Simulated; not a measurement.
# Rh4O7NMg2, r2SCAN: a self-consistent calculation at fixed positions

Program: an electronic-structure code (development build), plane waves with its own PAW datasets. The cell is a crystal's, with a point defect. It was generated, and needn't be a real material.

## Input

Lengths are in Å, energies in eV and positions fractional. Keys for the starting density, mixing and convergence are left out.

```yaml
crystal:
  lattice:
    - [-0.020832, 4.100198, 4.104829]
    - [4.219925, -0.190787, 4.274783]
    - [4.161251, 4.211479, -0.132114]
  atoms:
    - { symbol: Rh, position: [0.657589, 0.610438, 0.634942] }
    - { symbol: Rh, position: [0.142191, 0.626518, 0.627661] }
    - { symbol: Rh, position: [0.621812, 0.678575, 0.079868] }
    - { symbol: Rh, position: [0.636211, 0.115423, 0.604389] }
    - { symbol: O, position: [0.391004, 0.365709, 0.34267] }
    - { symbol: O, position: [0.378524, 0.907269, 0.825162] }
    - { symbol: O, position: [0.371557, 0.421935, 0.812851] }
    - { symbol: O, position: [0.877466, 0.367679, 0.877333] }
    - { symbol: "N", position: [0.866521, 0.388898, 0.364937] }
    - { symbol: O, position: [0.88166, 0.874328, 0.879478] }
    - { symbol: O, position: [0.409548, 0.822247, 0.393552] }
    - { symbol: O, position: [0.838624, 0.931722, 0.39038] }
    - { symbol: Mg, position: [0.975068, 0.0109, 0.034722] }
    - { symbol: Mg, position: [0.27945, 0.234172, 0.256746] }
kpoints:
  mp_grid: { grid: [4, 4, 4], shift: [0.0, 0.5, 0.5] }
magnetization:
  spin_polarized: false
scf:
  occupations: { method: gaussian, width: 0.0312 }
  lower_state_search: "off"
hamiltonian:
  pseudopotentials: { kind: paw }
  xc: r2scan
basis:
  ecutwfc: 500
```

## Result

- Free energy: -33871.0924 eV per cell, -2419.3637 eV per atom (its zero depends on the PAW datasets)
- Energy extrapolated to zero smearing: -33871.0912 eV per cell
- Valence electrons: 135
- k-points at the start of the run: 32
- Spin: not polarised

Electrons near each atom are the smooth valence density's integral over a sphere (radii in Å: Rh 1.40, O 0.95, N 1.02, Mg 1.40). The spheres may overlap, only waves up to 11 Å⁻¹ are summed, and the values aren't ionic charges.

| Atom | Electrons |
|---|---|
| Rh 1 | 16.64 |
| Rh 2 | 16.80 |
| Rh 3 | 16.50 |
| Rh 4 | 17.20 |
| O 5 | 5.79 |
| O 6 | 5.76 |
| O 7 | 5.84 |
| O 8 | 5.75 |
| N 9 | 4.75 |
| O 10 | 5.75 |
| O 11 | 5.76 |
| O 12 | 6.01 |
| Mg 13 | 10.69 |
| Mg 14 | 10.69 |

Long-wave Fourier components of the smooth valence density, as its integral over the cell times exp(-iG·r), in electrons:

| h k l | d, Å | Re | Im |
|---|---|---|---|
| 0 1 0 | 5.050 | -6.82 | 13.8 |
| 0 0 1 | 4.958 | -11.9 | 14.7 |
| 1 0 0 | 4.790 | -13.9 | 15.2 |
| 1 1 1 | 4.758 | -8.25 | -14.3 |
| 1 1 0 | 4.248 | -1.96 | 2.93 |
| 1 0 1 | 4.243 | 1.68 | 2.56 |
| 0 1 1 | 4.200 | -4.28 | -3.30 |
| 0 1 -1 | 3.114 | 16.2 | 9.43 |
| 1 -1 0 | 3.013 | 13.6 | 6.95 |
| 1 2 1 | 2.999 | 11.9 | -14.5 |
| 1 0 -1 | 2.975 | 15.2 | 1.56 |
| 1 1 2 | 2.958 | 13.4 | -3.18 |
| 2 1 1 | 2.901 | 15.6 | 4.00 |
| 1 -1 1 | 2.623 | 23.3 | -16.8 |

This state isn't known to be the ground state.
